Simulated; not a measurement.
# LaI, r2SCAN: a self-consistent calculation at fixed positions

Program: an electronic-structure code (development build), plane waves with its own PAW datasets. The cell is a known structure type with other elements put in, at an estimated volume. It was generated, and needn't be a real material.

## Input

Lengths are in Å, energies in eV and positions fractional. Keys for the starting density, mixing and convergence are left out.

```yaml
crystal:
  lattice:
    - [0.0, 3.300688, 3.300688]
    - [3.300688, 0.0, 3.300688]
    - [3.300688, 3.300688, 0.0]
  atoms:
    - { symbol: La, position: [0.0, 0.0, 0.0] }
    - { symbol: I, position: [0.5, 0.5, 0.5] }
kpoints:
  mp_grid: { grid: [5, 5, 5], shift: [0.0, 0.0, 0.0] }
magnetization:
  spin_polarized: false
scf:
  occupations: { method: fermi_dirac }
  lower_state_search: "off"
hamiltonian:
  pseudopotentials: { kind: paw }
  xc: r2scan
basis:
  ecutwfc: 500
```

## Result

- Free energy: -13794.8579 eV per cell, -6897.4289 eV per atom (its zero depends on the PAW datasets)
- Energy extrapolated to zero smearing: -13794.8210 eV per cell
- Valence electrons: 28
- k-points at the start of the run: 10
- Spin: not polarised

Electrons near each atom are the smooth valence density's integral over a sphere (radii in Å: La 1.40, I 1.40). The spheres may overlap, only waves up to 11 Å⁻¹ are summed, and the values aren't ionic charges.

| Atom | Electrons |
|---|---|
| La 1 | 8.24 |
| I 2 | 15.17 |

Long-wave Fourier components of the smooth valence density, as its integral over the cell times exp(-iG·r), in electrons:

| h k l | d, Å | Re | Im |
|---|---|---|---|
| 1 1 1 | 3.811 | -6.44 | 0.00 |
| 0 0 1 | 3.811 | -6.44 | 0.00 |
| 0 1 0 | 3.811 | -6.44 | 0.00 |
| 1 0 0 | 3.811 | -6.44 | 0.00 |
| 0 1 1 | 3.301 | 15.5 | 0.00 |
| 1 0 1 | 3.301 | 15.5 | 0.00 |
| 1 1 0 | 3.301 | 15.5 | 0.00 |
| 1 1 2 | 2.334 | 10.2 | 0.00 |
| 1 2 1 | 2.334 | 10.2 | 0.00 |
| 1 -1 0 | 2.334 | 10.2 | 0.00 |
| 2 1 1 | 2.334 | 10.2 | 0.00 |
| 0 1 -1 | 2.334 | 10.2 | 0.00 |
| 1 0 -1 | 2.334 | 10.2 | 0.00 |
| 0 1 2 | 1.990 | -4.99 | 0.00 |

This state isn't known to be the ground state.
